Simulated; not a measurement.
# NBrH4, a composed functional: a self-consistent calculation at fixed positions

Program: an electronic-structure code (development build), plane waves with its own PAW datasets. The cell is strained, with displaced atoms. It was generated, and needn't be a real material.

## Input

Lengths are in Å, energies in eV and positions fractional. Keys for the starting density, mixing and convergence are left out.

```yaml
crystal:
  lattice:
    - [4.018839, -0.001076, 0.07778]
    - [-0.001076, 4.026911, -0.055175]
    - [0.07778, -0.055175, 4.066626]
  atoms:
    - { symbol: "N", position: [0.014092, 0.996063, 0.00202] }
    - { symbol: Br, position: [0.504839, 0.495755, 0.488124] }
    - { symbol: H, position: [0.149571, 0.14624, 0.154689] }
    - { symbol: H, position: [0.135702, 0.861132, 0.857786] }
    - { symbol: H, position: [0.851448, 0.850438, 0.139572] }
    - { symbol: H, position: [0.83625, 0.139873, 0.842215] }
kpoints:
  mp_grid: { grid: [5, 5, 5], shift: [0.0, 0.0, 0.0] }
magnetization:
  spin_polarized: false
scf:
  occupations: { method: gaussian, width: 0.2169 }
  lower_state_search: "off"
hamiltonian:
  pseudopotentials: { kind: paw }
  xc: { exchange: r2scan, correlation: pbesol }
basis:
  ecutwfc: 500
```

## Result

- Free energy: -3252.4970 eV per cell, -542.0828 eV per atom (its zero depends on the PAW datasets)
- Energy extrapolated to zero smearing: -3252.4970 eV per cell
- Valence electrons: 16
- k-points at the start of the run: 63
- Spin: not polarised

Electrons near each atom are the smooth valence density's integral over a sphere (radii in Å: N 1.02, Br 1.40, H 0.66). The spheres may overlap, only waves up to 11 Å⁻¹ are summed, and the values aren't ionic charges.

| Atom | Electrons |
|---|---|
| N 1 | 5.68 |
| Br 2 | 6.14 |
| H 3 | 0.92 |
| H 4 | 1.17 |
| H 5 | 0.91 |
| H 6 | 0.72 |

Long-wave Fourier components of the smooth valence density, as its integral over the cell times exp(-iG·r), in electrons:

| h k l | d, Å | Re | Im |
|---|---|---|---|
| 0 0 1 | 4.063 | 1.21 | -0.37 |
| 0 1 0 | 4.026 | 1.26 | 0.00 |
| 1 0 0 | 4.017 | 1.19 | -0.16 |
| 1 0 1 | 2.913 | 6.81 | -0.19 |
| 0 1 -1 | 2.900 | 6.88 | 0.03 |
| 1 1 0 | 2.844 | 6.67 | -0.13 |
| 1 -1 0 | 2.843 | 6.70 | -0.58 |
| 0 1 1 | 2.822 | 6.61 | 0.41 |
| 1 0 -1 | 2.803 | 6.58 | -0.50 |
| 1 -1 1 | 2.382 | 1.61 | -1.26 |
| 1 1 1 | 2.339 | 1.59 | 0.60 |
| 1 1 -1 | 2.321 | 1.72 | -0.78 |
| 1 -1 -1 | 2.280 | 1.74 | 0.62 |
| 0 0 2 | 2.032 | 2.70 | 0.07 |

This state isn't known to be the ground state.
